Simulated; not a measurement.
# SeS3Cs2Ni3, BLYP: a self-consistent calculation at fixed positions

Program: an electronic-structure code (development build), plane waves with its own PAW datasets. The cell is a crystal's, with a point defect. It was generated, and needn't be a real material.

## Input

Lengths are in Å, energies in eV and positions fractional. Keys for the starting density, mixing and convergence are left out.

```yaml
crystal:
  lattice:
    - [3.032565, -0.006694, 5.192567]
    - [3.025401, -6.952988, 0.013789]
    - [3.095834, 0.041424, -5.228526]
  atoms:
    - { symbol: Se, position: [0.561279, 0.206406, 0.230222] }
    - { symbol: S, position: [0.21448, 0.221088, 0.55333] }
    - { symbol: S, position: [0.444146, 0.788571, 0.778817] }
    - { symbol: S, position: [0.762854, 0.79647, 0.447186] }
    - { symbol: Cs, position: [0.161544, 0.679709, 0.15155] }
    - { symbol: Cs, position: [0.839017, 0.330172, 0.841063] }
    - { symbol: Ni, position: [0.503753, 0.994821, 0.510442] }
    - { symbol: Ni, position: [0.990054, 0.997438, 0.515063] }
    - { symbol: Ni, position: [0.500482, 0.007176, 0.002483] }
kpoints:
  mp_grid: { grid: [4, 3, 4], shift: [0.5, 0.5, 0.0] }
magnetization:
  spin_polarized: false
scf:
  occupations: { method: fermi_dirac }
  lower_state_search: "off"
hamiltonian:
  pseudopotentials: { kind: paw }
  xc: blyp
basis:
  ecutwfc: 420
```

## Result

- Free energy: -37129.8824 eV per cell, -4125.5425 eV per atom (its zero depends on the PAW datasets)
- Energy extrapolated to zero smearing: -37129.8716 eV per cell
- Valence electrons: 106
- k-points at the start of the run: 24
- Spin: not polarised

Electrons near each atom are the smooth valence density's integral over a sphere (radii in Å: Se 1.40, S 1.32, Cs 1.40, Ni 1.38). The spheres may overlap, only waves up to 11 Å⁻¹ are summed, and the values aren't ionic charges.

| Atom | Electrons |
|---|---|
| Se 1 | 15.33 |
| S 2 | 5.33 |
| S 3 | 5.39 |
| S 4 | 5.46 |
| Cs 5 | 6.71 |
| Cs 6 | 6.71 |
| Ni 7 | 17.96 |
| Ni 8 | 17.86 |
| Ni 9 | 17.82 |

Long-wave Fourier components of the smooth valence density, as its integral over the cell times exp(-iG·r), in electrons:

| h k l | d, Å | Re | Im |
|---|---|---|---|
| 0 1 0 | 6.970 | 52.1 | -9.03 |
| 1 0 -1 | 5.210 | -17.6 | -10.8 |
| 0 0 1 | 4.986 | -15.5 | -6.67 |
| 0 1 1 | 4.939 | -26.3 | -2.72 |
| 1 0 0 | 4.925 | -25.5 | 5.10 |
| 1 1 0 | 4.909 | -16.4 | 10.7 |
| 1 1 -1 | 4.191 | -29.7 | 1.18 |
| 1 -1 -1 | 4.155 | -15.5 | -10.3 |
| 0 1 -1 | 3.522 | -10.6 | -1.24 |
| 1 -1 0 | 3.490 | -24.8 | -5.17 |
| 0 2 0 | 3.485 | 19.9 | -3.67 |
| 1 2 0 | 3.472 | -11.0 | 4.30 |
| 0 2 1 | 3.472 | -25.2 | 5.62 |
| 1 1 1 | 3.064 | 11.6 | 0.28 |

This state isn't known to be the ground state.
